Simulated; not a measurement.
# Li2SbAu, HSE06: a self-consistent calculation at fixed positions

Program: an electronic-structure code (development build), plane waves with its own PAW datasets. The cell is a known structure type with other elements put in, then strained and with its atoms displaced. It was generated, and needn't be a real material.

## Input

Lengths are in Å, energies in eV and positions fractional. Keys for the starting density, mixing and convergence are left out.

```yaml
crystal:
  lattice:
    - [-0.064106, 3.324788, 3.336881]
    - [3.274682, 0.003455, 3.269321]
    - [3.346111, 3.328657, -0.067975]
  atoms:
    - { symbol: Li, position: [0.21686, 0.265191, 0.248258] }
    - { symbol: Li, position: [0.493367, 0.454689, 0.499708] }
    - { symbol: Sb, position: [0.055454, 0.985755, 0.954653] }
    - { symbol: Au, position: [0.746378, 0.737873, 0.731995] }
kpoints:
  mp_grid: { grid: [3, 3, 3], shift: [0, 0, 0] }
magnetization:
  spin_polarized: false
scf:
  occupations: { method: cold, width: 0.1358 }
hamiltonian:
  pseudopotentials: { kind: paw }
  xc: hse06
basis:
  ecutwfc: 420
```

## Result

The hybrid ran on the mesh above. Its free energy and density were then corrected to a 5×5×5 mesh, by adding the change that a PBE run showed between the two meshes.

- Free energy: -20052.6514 eV per cell, -5013.1628 eV per atom (its zero depends on the PAW datasets)
- Valence electrons: 40
- k-points at the start of the run: 14
- Spin: not polarised

Electrons near each atom are the smooth valence density's integral over a sphere (radii in Å: Li 1.40, Sb 1.40, Au 1.40). The spheres may overlap, only waves up to 11 Å⁻¹ are summed, and the values aren't ionic charges.

| Atom | Electrons |
|---|---|
| Li 1 | 2.67 |
| Li 2 | 2.61 |
| Sb 3 | 13.18 |
| Au 4 | 17.86 |

Long-wave Fourier components of the smooth valence density, as the integral over the cell of the density times exp(-iG·r), in electrons:

| h k l | d, Å | Re | Im |
|---|---|---|---|
| 0 0 1 | 3.905 | 6.60 | 15.0 |
| 1 0 0 | 3.899 | 8.12 | 8.35 |
| 1 1 1 | 3.801 | 11.3 | -12.0 |
| 0 1 0 | 3.796 | 7.27 | 12.2 |
| 0 1 1 | 3.340 | -3.64 | 1.88 |
| 1 1 0 | 3.335 | -3.49 | -3.35 |
| 1 0 1 | 3.325 | -2.98 | -2.70 |
| 1 0 -1 | 2.409 | 18.3 | -4.62 |
| 1 1 2 | 2.359 | 18.3 | 5.74 |
| 0 1 -1 | 2.355 | 18.9 | -1.38 |
| 2 1 1 | 2.355 | 18.4 | 1.05 |
| 1 -1 0 | 2.354 | 18.4 | -3.31 |
| 1 2 1 | 2.314 | 18.1 | 4.25 |
| 0 1 2 | 2.037 | 5.50 | -2.21 |

This state isn't known to be the ground state.
